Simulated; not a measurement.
# Sr2C2O6, r2SCAN: a self-consistent calculation at fixed positions

Program: an electronic-structure code (development build), plane waves with its own PAW datasets. The cell is a known structure type with other elements put in, then strained and with its atoms displaced. It was generated, and needn't be a real material.

## Input

Lengths are in Å, energies in eV and positions fractional. Keys for the starting density, mixing and convergence are left out.

```yaml
crystal:
  lattice:
    - [5.88937, 0.002974, 0.007285]
    - [0.002478, 4.787114, 0.050009]
    - [-1.19073, 0.038223, 3.833655]
  atoms:
    - { symbol: Sr, position: [0.708902, 0.228511, 0.376909] }
    - { symbol: Sr, position: [0.339657, 0.74819, 0.710117] }
    - { symbol: C, position: [0.171369, 0.240073, 0.064249] }
    - { symbol: C, position: [0.8241, 0.738451, 0.922825] }
    - { symbol: O, position: [0.107688, 0.271136, 0.670481] }
    - { symbol: O, position: [0.901992, 0.72904, 0.312074] }
    - { symbol: O, position: [0.340255, 0.476144, 0.16583] }
    - { symbol: O, position: [0.689316, 0.988125, 0.830012] }
    - { symbol: O, position: [0.683008, 0.504914, 0.801994] }
    - { symbol: O, position: [0.295937, 0.032203, 0.155569] }
kpoints:
  mp_grid: { grid: [3, 4, 5], shift: [0.0, 0.5, 0.0] }
magnetization:
  spin_polarized: false
scf:
  occupations: { method: cold, width: 0.0463 }
  lower_state_search: "off"
hamiltonian:
  pseudopotentials: { kind: paw }
  xc: r2scan
basis:
  ecutwfc: 500
```

## Result

- Free energy: -11023.4644 eV per cell, -1102.3464 eV per atom (its zero depends on the PAW datasets)
- Energy extrapolated to zero smearing: -11023.4644 eV per cell
- Valence electrons: 64
- k-points at the start of the run: 30
- Spin: not polarised

Electrons near each atom are the smooth valence density's integral over a sphere (radii in Å: Sr 1.40, C 1.06, O 0.95). The spheres may overlap, only waves up to 11 Å⁻¹ are summed, and the values aren't ionic charges.

| Atom | Electrons |
|---|---|
| Sr 1 | 8.41 |
| Sr 2 | 8.36 |
| C 3 | 5.01 |
| C 4 | 4.56 |
| O 5 | 5.72 |
| O 6 | 5.70 |
| O 7 | 5.82 |
| O 8 | 5.91 |
| O 9 | 5.89 |
| O 10 | 6.11 |

Long-wave Fourier components of the smooth valence density, as the integral over the cell of the density times exp(-iG·r), in electrons:

| h k l | d, Å | Re | Im |
|---|---|---|---|
| 1 0 0 | 5.626 | -3.11 | 0.89 |
| 0 1 0 | 4.786 | -0.75 | -1.29 |
| 0 0 1 | 3.834 | 3.69 | 2.20 |
| 1 0 -1 | 3.721 | 0.40 | -1.25 |
| 1 1 0 | 3.658 | -1.47 | -0.87 |
| 1 -1 0 | 3.633 | 1.99 | 1.20 |
| 0 1 1 | 3.023 | -2.30 | 1.25 |
| 0 1 -1 | 2.963 | 4.09 | 2.56 |
| 1 -1 -1 | 2.960 | 16.6 | 1.20 |
| 1 1 -1 | 2.916 | -14.3 | -0.81 |
| 2 0 0 | 2.813 | -16.9 | 1.63 |
| 1 0 1 | 2.806 | -7.25 | -4.49 |
| 2 0 -1 | 2.677 | -16.7 | 2.31 |
| 1 1 1 | 2.441 | 4.15 | 0.35 |

This state isn't known to be the ground state.
